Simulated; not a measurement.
# Ni4Si2O8, PBE +U: a self-consistent calculation at fixed positions

Program: an electronic-structure code (development build), plane waves with its own PAW datasets. The cell is strained, with displaced atoms. It was generated, and needn't be a real material.

## Input

Lengths are in Å, energies in eV and positions fractional. Keys for the starting density, mixing and convergence are left out.

```yaml
crystal:
  lattice:
    - [0.035194, 4.116679, 4.001454]
    - [3.97198, 0.122212, 3.914436]
    - [4.125575, 4.183255, -0.031382]
  atoms:
    - { symbol: Ni, position: [0.621451, 0.623895, 0.635241] }
    - { symbol: Ni, position: [0.127473, 0.629654, 0.61571] }
    - { symbol: Ni, position: [0.624571, 0.622842, 0.123272] }
    - { symbol: Ni, position: [0.610163, 0.128839, 0.625803] }
    - { symbol: Si, position: [0.996241, 0.99902, 0.00734] }
    - { symbol: Si, position: [0.250637, 0.248622, 0.251479] }
    - { symbol: O, position: [0.369379, 0.370222, 0.3762] }
    - { symbol: O, position: [0.351103, 0.888341, 0.872668] }
    - { symbol: O, position: [0.353925, 0.368697, 0.903755] }
    - { symbol: O, position: [0.876624, 0.358922, 0.890355] }
    - { symbol: O, position: [0.887194, 0.35806, 0.373317] }
    - { symbol: O, position: [0.881912, 0.877013, 0.88637] }
    - { symbol: O, position: [0.369931, 0.888469, 0.363539] }
    - { symbol: O, position: [0.874145, 0.874912, 0.360511] }
kpoints:
  mp_grid: { grid: [4, 4, 4], shift: [0.0, 0.0, 0.0] }
magnetization:
  spin_polarized: true
scf:
  occupations: { method: cold, width: 0.1781 }
hamiltonian:
  pseudopotentials: { kind: paw }
  xc: pbe
  hubbard:
    projectors: all-electron-ortho-atomic
    sites: [{ species: Ni, l: d, u_eff: 5.58 }]
basis:
  ecutwfc: 420
```

## Result

- Free energy: -29166.9800 eV per cell, -2083.3557 eV per atom (its zero depends on the PAW datasets)
- Energy extrapolated to zero smearing: -29166.9800 eV per cell
- Valence electrons: 128
- k-points at the start of the run: 36
- Spin: collinear
- Total spin moment of the cell: about 8.0 μB

Electrons near each atom are the smooth valence density's integral over a sphere (radii in Å: Ni 1.38, Si 1.40, O 0.95). The spheres may overlap, only waves up to 11 Å⁻¹ are summed, and the values aren't ionic charges. The spin moments are the program's own, from other spheres that don't overlap.

| Atom | Electrons | Spin moment, μB |
|---|---|---|
| Ni 1 | 17.62 | 1.68 |
| Ni 2 | 17.69 | 1.68 |
| Ni 3 | 17.74 | 1.68 |
| Ni 4 | 17.71 | 1.67 |
| Si 5 | 6.69 | 0.01 |
| Si 6 | 6.48 | 0.01 |
| O 7 | 5.85 | 0.11 |
| O 8 | 5.88 | 0.10 |
| O 9 | 5.85 | 0.10 |
| O 10 | 5.90 | 0.10 |
| O 11 | 5.84 | 0.11 |
| O 12 | 5.84 | 0.10 |
| O 13 | 5.90 | 0.10 |
| O 14 | 5.86 | 0.11 |

Long-wave Fourier components of the smooth valence density, as its integral over the cell times exp(-iG·r), in electrons:

| h k l | d, Å | Re | Im |
|---|---|---|---|
| 0 0 1 | 4.749 | -17.9 | 18.2 |
| 1 1 1 | 4.698 | -17.3 | -20.3 |
| 1 0 0 | 4.649 | -19.5 | 16.8 |
| 0 1 0 | 4.514 | -18.3 | 18.0 |
| 1 0 1 | 4.085 | 1.08 | 0.07 |
| 0 1 1 | 4.027 | -0.57 | -0.03 |
| 1 1 0 | 3.972 | 0.05 | -0.08 |
| 1 1 2 | 2.937 | 1.81 | 3.81 |
| 1 0 -1 | 2.871 | 1.68 | 2.89 |
| 2 1 1 | 2.869 | 1.48 | 3.31 |
| 0 1 -1 | 2.827 | 1.53 | -0.29 |
| 1 -1 0 | 2.803 | 1.69 | -1.57 |
| 1 2 1 | 2.786 | 1.38 | 1.46 |
| 2 1 2 | 2.489 | 18.1 | -19.9 |

This state isn't known to be the ground state.
